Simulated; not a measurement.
# AgY, LDA: a self-consistent calculation at fixed positions

Program: an electronic-structure code (development build), plane waves with its own PAW datasets. The cell is a known structure type with other elements put in, then strained and with its atoms displaced. It was generated, and needn't be a real material.

## Input

Lengths are in Å, energies in eV and positions fractional. Keys for the starting density, mixing and convergence are left out.

```yaml
crystal:
  lattice:
    - [3.983728, -0.022626, 0.030434]
    - [-0.022626, 4.006359, 0.02386]
    - [0.030434, 0.02386, 4.024105]
  atoms:
    - { symbol: Ag, position: [5.5e-05, 0.029512, 0.000583] }
    - { symbol: "Y", position: [0.467262, 0.530852, 0.538265] }
kpoints:
  mp_grid: { grid: [5, 5, 5], shift: [0.0, 0.5, 0.0] }
magnetization:
  spin_polarized: false
scf:
  occupations: { method: gaussian, width: 0.0433 }
  lower_state_search: "off"
hamiltonian:
  pseudopotentials: { kind: paw }
  xc: lda
basis:
  ecutwfc: 420
```

## Result

- Free energy: -11203.2739 eV per cell, -5601.6369 eV per atom (its zero depends on the PAW datasets)
- Energy extrapolated to zero smearing: -11203.2732 eV per cell
- Valence electrons: 30
- k-points at the start of the run: 63
- Spin: not polarised

Electrons near each atom are the smooth valence density's integral over a sphere (radii in Å: Ag 1.40, Y 1.40). The spheres may overlap, only waves up to 11 Å⁻¹ are summed, and the values aren't ionic charges.

| Atom | Electrons |
|---|---|
| Ag 1 | 17.93 |
| Y 2 | 8.62 |

Long-wave Fourier components of the smooth valence density, as the integral over the cell of the density times exp(-iG·r), in electrons:

| h k l | d, Å | Re | Im |
|---|---|---|---|
| 0 0 1 | 4.024 | 8.42 | 1.59 |
| 0 1 0 | 4.006 | 8.10 | -1.46 |
| 1 0 0 | 3.983 | 8.36 | -1.40 |
| 0 1 1 | 2.856 | 16.3 | -4.32 |
| 1 0 1 | 2.853 | 17.0 | -0.22 |
| 1 -1 0 | 2.841 | 16.3 | 4.10 |
| 0 1 -1 | 2.822 | 16.6 | -1.95 |
| 1 0 -1 | 2.809 | 16.3 | 2.09 |
| 1 1 0 | 2.808 | 16.5 | -2.16 |
| 1 1 1 | 2.324 | 6.08 | -1.02 |
| 1 -1 1 | 2.323 | 6.04 | 1.20 |
| 1 -1 -1 | 2.318 | 6.71 | -0.40 |
| 1 1 -1 | 2.283 | 6.02 | -2.69 |
| 0 0 2 | 2.012 | 11.0 | -1.39 |

This state isn't known to be the ground state.
